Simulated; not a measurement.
# Ag2Ho2, PBE: a self-consistent calculation at fixed positions

Program: an electronic-structure code (development build), plane waves with its own PAW datasets. The cell matches entry 1509377 of the Crystallography Open Database, at 0.973 times its volume per atom.

## Input

Lengths are in Å, energies in eV and positions fractional. Keys for the starting density, mixing and convergence are left out.

```yaml
crystal:
  lattice:
    - [3.56706665, 3.56706665, 0.0]
    - [0.0, 3.56706665, 3.56706665]
    - [3.56706665, 0.0, 3.56706665]
  atoms:
    - { symbol: Ag, position: [0.0, 0.0, 0.0] }
    - { symbol: Ag, position: [0.5, 0.5, 0.5] }
    - { symbol: Ho, position: [0.25, 0.25, 0.25], spin: 4.0 }
    - { symbol: Ho, position: [0.75, 0.75, 0.75], spin: -4.0 }
kpoints:
  mp_grid: { grid: [5, 5, 5], shift: [0.0, 0.0, 0.0] }
magnetization:
  spin_polarized: true
scf:
  occupations: { method: fermi_dirac, width: 0.0396 }
hamiltonian:
  pseudopotentials: { kind: paw }
  xc: pbe
basis:
  ecutwfc: 420
```

## Result

- Free energy: -37820.9524 eV per cell, -9455.2381 eV per atom (its zero depends on the PAW datasets)
- Energy extrapolated to zero smearing: -37820.9245 eV per cell
- Valence electrons: 80
- k-points at the start of the run: 63 (the crystal's symmetry wasn't imposed)
- Spin: collinear
- Total spin moment of the cell: about 0.0 μB

Electrons near each atom are the smooth valence density's integral over a sphere (radii in Å: Ag 1.40, Ho 1.40). The spheres may overlap, only waves up to 11 Å⁻¹ are summed, and the values aren't ionic charges. The spin moments are the program's own, from other spheres that don't overlap.

| Atom | Electrons | Spin moment, μB |
|---|---|---|
| Ag 1 | 18.17 | 0.00 |
| Ag 2 | 18.17 | 0.00 |
| Ho 3 | 18.90 | 3.53 |
| Ho 4 | 18.90 | -3.53 |

Long-wave Fourier components of the smooth valence density, as its integral over the cell times exp(-iG·r), in electrons:

| h k l | d, Å | Re | Im |
|---|---|---|---|
| 1 0 1 | 3.567 | -1.78 | 0.00 |
| 1 1 0 | 3.567 | -1.78 | 0.00 |
| 0 1 1 | 3.567 | -1.78 | 0.00 |
| 0 1 -1 | 2.522 | 45.4 | 0.00 |
| 1 0 -1 | 2.522 | 45.4 | 0.00 |
| 1 1 2 | 2.522 | 45.4 | 0.00 |
| 1 2 1 | 2.522 | 45.4 | 0.00 |
| 1 -1 0 | 2.522 | 45.4 | 0.00 |
| 2 1 1 | 2.522 | 45.4 | 0.00 |
| 0 2 0 | 2.059 | -2.38 | 0.00 |
| 0 0 2 | 2.059 | -2.38 | 0.00 |
| 2 0 0 | 2.059 | -2.38 | 0.00 |
| 2 2 2 | 2.059 | -2.38 | 0.00 |
| 2 0 2 | 1.784 | 30.1 | 0.00 |

This state isn't known to be the ground state. An open f shell has many self-consistent states, and a run often ends in a higher one.
